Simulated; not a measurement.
# BeTa, PBE: a self-consistent calculation at fixed positions

Program: an electronic-structure code (development build), plane waves with its own PAW datasets. The cell is a known structure type with other elements put in, then strained and with its atoms displaced. It was generated, and needn't be a real material.

## Input

Lengths are in Å, energies in eV and positions fractional. Keys for the starting density, mixing and convergence are left out.

```yaml
crystal:
  lattice:
    - [3.019693, -0.084088, -0.031446]
    - [-0.084088, 2.968474, -0.031752]
    - [-0.031446, -0.031752, 2.98962]
  atoms:
    - { symbol: Be, position: [0.973588, 0.027624, 0.050892] }
    - { symbol: Ta, position: [0.520594, 0.538818, 0.482026] }
kpoints:
  mp_grid: { grid: [6, 6, 6], shift: [0.5, 0.5, 0.0] }
magnetization:
  spin_polarized: false
scf:
  occupations: { method: fermi_dirac }
  lower_state_search: "off"
hamiltonian:
  pseudopotentials: { kind: paw }
  xc: pbe
basis:
  ecutwfc: 420
```

## Result

- Free energy: -10024.5639 eV per cell, -5012.2819 eV per atom (its zero depends on the PAW datasets)
- Energy extrapolated to zero smearing: -10024.5398 eV per cell
- Valence electrons: 15
- k-points at the start of the run: 108
- Spin: not polarised

Electrons near each atom are the smooth valence density's integral over a sphere (radii in Å: Be 1.31, Ta 1.40). The spheres may overlap, only waves up to 11 Å⁻¹ are summed, and the values aren't ionic charges.

| Atom | Electrons |
|---|---|
| Be 1 | 2.33 |
| Ta 2 | 11.32 |

Long-wave Fourier components of the smooth valence density, as its integral over the cell times exp(-iG·r), in electrons:

| h k l | d, Å | Re | Im |
|---|---|---|---|
| 1 0 0 | 3.016 | -5.93 | 1.00 |
| 0 0 1 | 2.989 | -5.89 | -0.99 |
| 0 1 0 | 2.964 | -5.68 | 1.47 |
| 1 -1 0 | 2.176 | 4.15 | 0.52 |
| 1 0 -1 | 2.146 | 3.89 | -0.84 |
| 0 1 -1 | 2.128 | 3.72 | -1.29 |
| 1 0 1 | 2.100 | 3.85 | -0.09 |
| 0 1 1 | 2.082 | 3.72 | -0.54 |
| 1 1 0 | 2.057 | 3.43 | -1.30 |
| 1 -1 1 | 1.760 | -2.53 | -0.57 |
| 1 -1 -1 | 1.759 | -2.61 | -0.05 |
| 1 1 -1 | 1.719 | -2.23 | 1.10 |
| 1 1 1 | 1.671 | -2.25 | 0.61 |
| 2 0 0 | 1.508 | 1.63 | -0.46 |

This state isn't known to be the ground state.
